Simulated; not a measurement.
# PbBr6YCs2, PBE: a self-consistent calculation at fixed positions

Program: an electronic-structure code (development build), plane waves with its own PAW datasets. The cell is a known structure type with other elements put in, at an estimated volume. It was generated, and needn't be a real material.

## Input

Lengths are in Å, energies in eV and positions fractional. Keys for the starting density, mixing and convergence are left out.

```yaml
crystal:
  lattice:
    - [0.0, 5.707543, 5.707543]
    - [5.707543, 0.0, 5.707543]
    - [5.707543, 5.707543, 0.0]
  atoms:
    - { symbol: Pb, position: [0.5, 0.5, 0.5] }
    - { symbol: Br, position: [0.7554, 0.2446, 0.2446] }
    - { symbol: Br, position: [0.2446, 0.7554, 0.2446] }
    - { symbol: Br, position: [0.2446, 0.7554, 0.7554] }
    - { symbol: Br, position: [0.7554, 0.2446, 0.7554] }
    - { symbol: Br, position: [0.2446, 0.2446, 0.7554] }
    - { symbol: Br, position: [0.7554, 0.7554, 0.2446] }
    - { symbol: "Y", position: [0.0, 0.0, 0.0] }
    - { symbol: Cs, position: [0.25, 0.25, 0.25] }
    - { symbol: Cs, position: [0.75, 0.75, 0.75] }
kpoints:
  mp_grid: { grid: [3, 3, 3], shift: [0.0, 0.0, 0.0] }
magnetization:
  spin_polarized: false
scf:
  occupations: { method: methfessel_paxton, width: 0.0175 }
  lower_state_search: "off"
hamiltonian:
  pseudopotentials: { kind: paw }
  xc: pbe
basis:
  ecutwfc: 420
```

## Result

- Free energy: -43810.2974 eV per cell, -4381.0297 eV per atom (its zero depends on the PAW datasets)
- Energy extrapolated to zero smearing: -43810.2968 eV per cell
- Valence electrons: 85
- k-points at the start of the run: 4
- Spin: not polarised

Electrons near each atom are the smooth valence density's integral over a sphere (radii in Å: Pb 1.40, Br 1.40, Y 1.40, Cs 1.40). The spheres may overlap, only waves up to 11 Å⁻¹ are summed, and the values aren't ionic charges.

| Atom | Electrons |
|---|---|
| Pb 1 | 11.94 |
| Br 2 | 6.12 |
| Br 3 | 6.12 |
| Br 4 | 6.12 |
| Br 5 | 6.12 |
| Br 6 | 6.12 |
| Br 7 | 6.12 |
| Y 8 | 8.88 |
| Cs 9 | 6.67 |
| Cs 10 | 6.67 |

Long-wave Fourier components of the smooth valence density, as its integral over the cell times exp(-iG·r), in electrons:

| h k l | d, Å | Re | Im |
|---|---|---|---|
| 0 0 1 | 6.590 | -1.70 | 0.00 |
| 0 1 0 | 6.590 | -1.70 | 0.00 |
| 1 0 0 | 6.590 | -1.70 | 0.00 |
| 1 1 1 | 6.590 | -1.70 | 0.00 |
| 0 1 1 | 5.707 | 18.3 | 0.00 |
| 1 0 1 | 5.707 | 18.3 | 0.00 |
| 1 1 0 | 5.707 | 18.3 | 0.00 |
| 0 1 -1 | 4.036 | 17.1 | 0.00 |
| 1 0 -1 | 4.036 | 17.1 | 0.00 |
| 1 1 2 | 4.036 | 17.1 | 0.00 |
| 1 -1 0 | 4.036 | 17.1 | 0.00 |
| 1 2 1 | 4.036 | 17.1 | 0.00 |
| 2 1 1 | 4.036 | 17.1 | 0.00 |
| 0 1 2 | 3.442 | -2.70 | 0.00 |

This state isn't known to be the ground state.
